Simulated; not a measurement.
# Cu2Sc2O4, PBE +U: a self-consistent calculation at fixed positions

Program: an electronic-structure code (development build), plane waves with its own PAW datasets. The cell is a slab in vacuum. It was generated, and needn't be a real material.

## Input

Lengths are in Å, energies in eV and positions fractional. Keys for the starting density, mixing and convergence are left out.

```yaml
crystal:
  lattice:
    - [3.138356, 0.0, 0.0]
    - [-0.118365, 11.291599, 0.0]
    - [0.0, 0.0, 19.12692322]
  atoms:
    - { symbol: Cu, position: [0.267948, 0.236361, 0.54343967], spin: 1.0 }
    - { symbol: Cu, position: [0.257447, 0.741016, 0.4502899], spin: 1.0 }
    - { symbol: Sc, position: [0.757932, 0.9919, 0.49454532] }
    - { symbol: Sc, position: [0.76065, 0.498537, 0.49637237] }
    - { symbol: O, position: [0.242962, 0.075415, 0.54954148] }
    - { symbol: O, position: [0.244877, 0.576263, 0.4466645] }
    - { symbol: O, position: [0.260606, 0.397391, 0.55560025] }
    - { symbol: O, position: [0.230196, 0.919275, 0.44439976] }
kpoints:
  mp_grid: { grid: [6, 2, 1], shift: [0.5, 0.0, 0.0] }
magnetization:
  spin_polarized: true
scf:
  occupations: { method: gaussian, width: 0.1219 }
hamiltonian:
  pseudopotentials: { kind: paw }
  xc: pbe
  hubbard:
    sites: [{ species: Cu, l: d, u_eff: 4.58 }]
    projectors: all-electron-ortho-atomic
efield:
  axis: 3
  dipole_correction: true
basis:
  ecutwfc: 420
```

## Result

- Free energy: -19794.3720 eV per cell, -2474.2965 eV per atom (its zero depends on the PAW datasets)
- Energy extrapolated to zero smearing: -19794.3720 eV per cell
- Valence electrons: 84
- k-points at the start of the run: 6
- Spin: collinear, with every site's spin moment under 0.01 μB

Electrons near each atom are the smooth valence density's integral over a sphere (radii in Å: Cu 1.40, Sc 1.40, O 0.95). The spheres may overlap, only waves up to 11 Å⁻¹ are summed, and the values aren't ionic charges.

| Atom | Electrons |
|---|---|
| Cu 1 | 19.00 |
| Cu 2 | 18.62 |
| Sc 3 | 9.92 |
| Sc 4 | 9.70 |
| O 5 | 5.67 |
| O 6 | 5.70 |
| O 7 | 5.60 |
| O 8 | 5.68 |

Long-wave Fourier components of the smooth valence density, as its integral over the cell times exp(-iG·r), in electrons:

| h k l | d, Å | Re | Im |
|---|---|---|---|
| 0 0 1 | 19.127 | -80.1 | -1.42 |
| 0 1 0 | 11.292 | 1.04 | -0.31 |
| 0 1 1 | 9.724 | 13.7 | 1.06 |
| 0 1 -1 | 9.724 | -15.7 | -0.07 |
| 0 0 2 | 9.563 | 69.2 | 2.54 |
| 0 1 2 | 7.298 | -26.4 | -2.12 |
| 0 1 -2 | 7.298 | 28.4 | 0.12 |
| 0 0 3 | 6.376 | -53.2 | -3.13 |
| 0 2 0 | 5.646 | -5.45 | -2.78 |
| 0 1 3 | 5.552 | 35.5 | 3.35 |
| 0 1 -3 | 5.552 | -37.4 | 0.06 |
| 0 2 1 | 5.415 | 4.64 | 2.39 |
| 0 2 -1 | 5.415 | 4.86 | 3.05 |
| 0 2 2 | 4.862 | -2.55 | -1.82 |

This state isn't known to be the ground state.
